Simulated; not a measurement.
# Mn2Eu6N6O, a composed functional: a self-consistent calculation at fixed positions

Program: an electronic-structure code (development build), plane waves with its own PAW datasets. The cell is a known structure type with other elements put in, at an estimated volume. It was generated, and needn't be a real material.

## Input

Lengths are in Å, energies in eV and positions fractional. Keys for the starting density, mixing and convergence are left out.

```yaml
crystal:
  lattice:
    - [4.712846, 2.720966, 3.25158]
    - [-4.712846, 2.720966, 3.25158]
    - [0.0, -5.441932, 3.25158]
  atoms:
    - { symbol: Mn, position: [0.3788, 0.3788, 0.3788] }
    - { symbol: Mn, position: [0.6212, 0.6212, 0.6212] }
    - { symbol: Eu, position: [0.20469, 0.3531, 0.89398] }
    - { symbol: Eu, position: [0.89398, 0.20469, 0.3531] }
    - { symbol: Eu, position: [0.3531, 0.89398, 0.20469] }
    - { symbol: Eu, position: [0.79531, 0.6469, 0.10602] }
    - { symbol: Eu, position: [0.10602, 0.79531, 0.6469] }
    - { symbol: Eu, position: [0.6469, 0.10602, 0.79531] }
    - { symbol: "N", position: [0.53504, 0.28034, 0.15707] }
    - { symbol: "N", position: [0.15707, 0.53504, 0.28034] }
    - { symbol: "N", position: [0.28034, 0.15707, 0.53504] }
    - { symbol: "N", position: [0.46496, 0.71966, 0.84293] }
    - { symbol: "N", position: [0.84293, 0.46496, 0.71966] }
    - { symbol: "N", position: [0.71966, 0.84293, 0.46496] }
    - { symbol: O, position: [0.0, 0.0, 0.0] }
kpoints:
  mp_grid: { grid: [3, 3, 3], shift: [0.5, 0.5, 0.5] }
magnetization:
  spin_polarized: false
scf:
  occupations: { method: fermi_dirac }
  lower_state_search: "off"
hamiltonian:
  pseudopotentials: { kind: paw }
  xc: { exchange: pbe, correlation: pbe }
total_charge: 1
basis:
  ecutwfc: 420
```

## Result

- Free energy: -63257.3728 eV per cell, -4217.1582 eV per atom (its zero depends on the PAW datasets)
- Energy extrapolated to zero smearing: -63255.0028 eV per cell
- Valence electrons: 167
- k-points at the start of the run: 6
- Spin: not polarised

Electrons near each atom are the smooth valence density's integral over a sphere (radii in Å: Mn 1.40, Eu 1.40, N 1.02, O 0.95). The spheres may overlap, only waves up to 11 Å⁻¹ are summed, and the values aren't ionic charges.

| Atom | Electrons |
|---|---|
| Mn 1 | 15.29 |
| Mn 2 | 15.29 |
| Eu 3 | 14.69 |
| Eu 4 | 14.69 |
| Eu 5 | 14.69 |
| Eu 6 | 14.69 |
| Eu 7 | 14.69 |
| Eu 8 | 14.69 |
| N 9 | 4.71 |
| N 10 | 4.71 |
| N 11 | 4.71 |
| N 12 | 4.71 |
| N 13 | 4.71 |
| N 14 | 4.71 |
| O 15 | 5.52 |

Long-wave Fourier components of the smooth valence density, as its integral over the cell times exp(-iG·r), in electrons:

| h k l | d, Å | Re | Im |
|---|---|---|---|
| 0 1 0 | 6.260 | -6.29 | 0.00 |
| 1 0 0 | 6.260 | -6.29 | 0.00 |
| 0 0 1 | 6.260 | -6.29 | 0.00 |
| 1 -1 0 | 4.713 | 11.1 | 0.00 |
| 0 1 -1 | 4.713 | 11.1 | 0.00 |
| 1 0 -1 | 4.713 | 11.1 | 0.00 |
| 0 1 1 | 4.187 | -3.52 | 0.00 |
| 1 0 1 | 4.187 | -3.52 | 0.00 |
| 1 1 0 | 4.187 | -3.52 | 0.00 |
| 1 1 -1 | 3.765 | -6.85 | 0.00 |
| 1 -1 1 | 3.765 | -6.85 | 0.00 |
| 1 -1 -1 | 3.765 | -6.85 | 0.00 |
| 1 1 1 | 3.252 | -18.6 | 0.00 |
| 0 2 0 | 3.130 | -14.8 | 0.00 |

This state isn't known to be the ground state.
